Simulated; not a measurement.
# Cs3GaF6, r2SCAN with spin-orbit coupling: a self-consistent calculation at fixed positions

Program: an electronic-structure code (development build), plane waves with its own PAW datasets. The cell is a known structure type with other elements put in, at an estimated volume. It was generated, and needn't be a real material.

## Input

Lengths are in Å, energies in eV and positions fractional. Keys for the starting density, mixing and convergence are left out.

```yaml
crystal:
  lattice:
    - [0.0, 4.481558, 4.481558]
    - [4.481558, 0.0, 4.481558]
    - [4.481558, 4.481558, 0.0]
  atoms:
    - { symbol: Cs, position: [0.25, 0.25, 0.25] }
    - { symbol: Cs, position: [0.75, 0.75, 0.75] }
    - { symbol: Cs, position: [0.0, 0.0, 0.0] }
    - { symbol: Ga, position: [0.5, 0.5, 0.5] }
    - { symbol: F, position: [0.7098, 0.2902, 0.2902] }
    - { symbol: F, position: [0.2902, 0.7098, 0.2902] }
    - { symbol: F, position: [0.2902, 0.7098, 0.7098] }
    - { symbol: F, position: [0.7098, 0.2902, 0.7098] }
    - { symbol: F, position: [0.2902, 0.2902, 0.7098] }
    - { symbol: F, position: [0.7098, 0.7098, 0.2902] }
kpoints:
  mp_grid: { grid: [4, 4, 4], shift: [0.0, 0.0, 0.0] }
magnetization:
  noncollinear: true
  spin_orbit: true
scf:
  occupations: { method: fermi_dirac }
hamiltonian:
  pseudopotentials: { kind: paw_fr }
  xc: r2scan
basis:
  ecutwfc: 500
```

## Result

- Free energy: -25677.7212 eV per cell, -2567.7721 eV per atom (its zero depends on the PAW datasets)
- Energy extrapolated to zero smearing: -25677.7212 eV per cell
- Valence electrons: 82
- k-points at the start of the run: 8
- Spin: spinor wavefunctions, with every site's spin moment under 0.01 μB

Electrons near each atom are the smooth valence density's integral over a sphere (radii in Å: Cs 1.40, Ga 1.40, F 0.96). The spheres may overlap, only waves up to 11 Å⁻¹ are summed, and the values aren't ionic charges.

| Atom | Electrons |
|---|---|
| Cs 1 | 6.66 |
| Cs 2 | 6.66 |
| Cs 3 | 6.83 |
| Ga 4 | 13.47 |
| F 5 | 6.77 |
| F 6 | 6.77 |
| F 7 | 6.77 |
| F 8 | 6.77 |
| F 9 | 6.77 |
| F 10 | 6.77 |

Long-wave Fourier components of the smooth valence density, as its integral over the cell times exp(-iG·r), in electrons:

| h k l | d, Å | Re | Im |
|---|---|---|---|
| 0 0 1 | 5.175 | -14.8 | 0.00 |
| 0 1 0 | 5.175 | -14.8 | 0.00 |
| 1 0 0 | 5.175 | -14.8 | 0.00 |
| 1 1 1 | 5.175 | -14.8 | 0.00 |
| 0 1 1 | 4.482 | 19.7 | 0.00 |
| 1 0 1 | 4.482 | 19.7 | 0.00 |
| 1 1 0 | 4.482 | 19.7 | 0.00 |
| 0 1 -1 | 3.169 | 10.6 | 0.00 |
| 1 0 -1 | 3.169 | 10.6 | 0.00 |
| 1 1 2 | 3.169 | 10.6 | 0.00 |
| 1 2 1 | 3.169 | 10.6 | 0.00 |
| 1 -1 0 | 3.169 | 10.6 | 0.00 |
| 2 1 1 | 3.169 | 10.6 | 0.00 |
| 0 1 2 | 2.703 | -4.13 | 0.00 |

This state isn't known to be the ground state.
